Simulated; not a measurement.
# S7P2Hg2, PBE with spin-orbit coupling: a self-consistent calculation at fixed positions

Program: an electronic-structure code (development build), plane waves with its own PAW datasets. The cell is strained, with displaced atoms. It was generated, and needn't be a real material.

## Input

Lengths are in Å, energies in eV and positions fractional. Keys for the starting density, mixing and convergence are left out.

```yaml
crystal:
  lattice:
    - [0.015075, 5.865035, -0.007603]
    - [5.466457, -2.918435, 0.001108]
    - [1.958686, 0.015331, -7.989732]
  atoms:
    - { symbol: S, position: [0.784873, 0.056789, 0.742536] }
    - { symbol: S, position: [0.745719, 0.959387, 0.246842] }
    - { symbol: S, position: [0.622994, 0.498712, 0.643929] }
    - { symbol: S, position: [0.077765, 0.50042, 0.372523] }
    - { symbol: P, position: [0.901093, 0.836384, 0.715847] }
    - { symbol: P, position: [0.098262, 0.133744, 0.296919] }
    - { symbol: Hg, position: [0.234031, 0.459631, 0.810207] }
    - { symbol: Hg, position: [0.849375, 0.632125, 0.176601] }
    - { symbol: S, position: [0.178877, 0.77349, 0.897867] }
    - { symbol: S, position: [0.330523, 0.210712, 0.096053] }
    - { symbol: S, position: [0.19804, 0.98248, 0.502842] }
kpoints:
  mp_grid: { grid: [4, 4, 3], shift: [0.5, 0.0, 0.5] }
magnetization:
  noncollinear: true
  spin_orbit: true
scf:
  occupations: { method: fermi_dirac, width: 0.0481 }
hamiltonian:
  pseudopotentials: { kind: paw_fr }
  xc: pbe
basis:
  ecutwfc: 420
```

## Result

- Free energy: -35533.3249 eV per cell, -3230.3023 eV per atom (its zero depends on the PAW datasets)
- Energy extrapolated to zero smearing: -35533.3249 eV per cell
- Valence electrons: 92
- k-points at the start of the run: 24
- Spin: spinor wavefunctions, with every site's spin moment under 0.01 μB

Electrons near each atom are the smooth valence density's integral over a sphere (radii in Å: S 1.32, P 1.39, Hg 1.40). The spheres may overlap, only waves up to 11 Å⁻¹ are summed, and the values aren't ionic charges.

| Atom | Electrons |
|---|---|
| S 1 | 5.59 |
| S 2 | 5.53 |
| S 3 | 5.25 |
| S 4 | 5.19 |
| P 5 | 5.37 |
| P 6 | 5.66 |
| Hg 7 | 18.59 |
| Hg 8 | 18.59 |
| S 9 | 5.28 |
| S 10 | 5.46 |
| S 11 | 5.57 |

Long-wave Fourier components of the smooth valence density, as the integral over the cell of the density times exp(-iG·r), in electrons:

| h k l | d, Å | Re | Im |
|---|---|---|---|
| 0 0 1 | 7.989 | 9.06 | 1.20 |
| 0 1 0 | 5.316 | -17.8 | 8.70 |
| 1 0 0 | 5.145 | 19.7 | -5.25 |
| 1 -1 0 | 5.126 | 12.4 | -2.45 |
| 0 1 1 | 5.011 | -1.72 | -2.36 |
| 1 0 1 | 4.578 | 20.8 | -11.3 |
| 1 -1 -1 | 4.554 | 23.9 | 0.05 |
| 1 0 -1 | 4.111 | -17.6 | 5.74 |
| 1 -1 1 | 4.109 | -21.8 | -1.92 |
| 0 1 -1 | 4.007 | -15.7 | 8.48 |
| 0 0 2 | 3.994 | -26.9 | -1.75 |
| 0 1 2 | 3.637 | 17.9 | -6.14 |
| 1 0 2 | 3.352 | 15.1 | -5.81 |
| 1 -1 -2 | 3.338 | 17.3 | -1.19 |

This state isn't known to be the ground state.
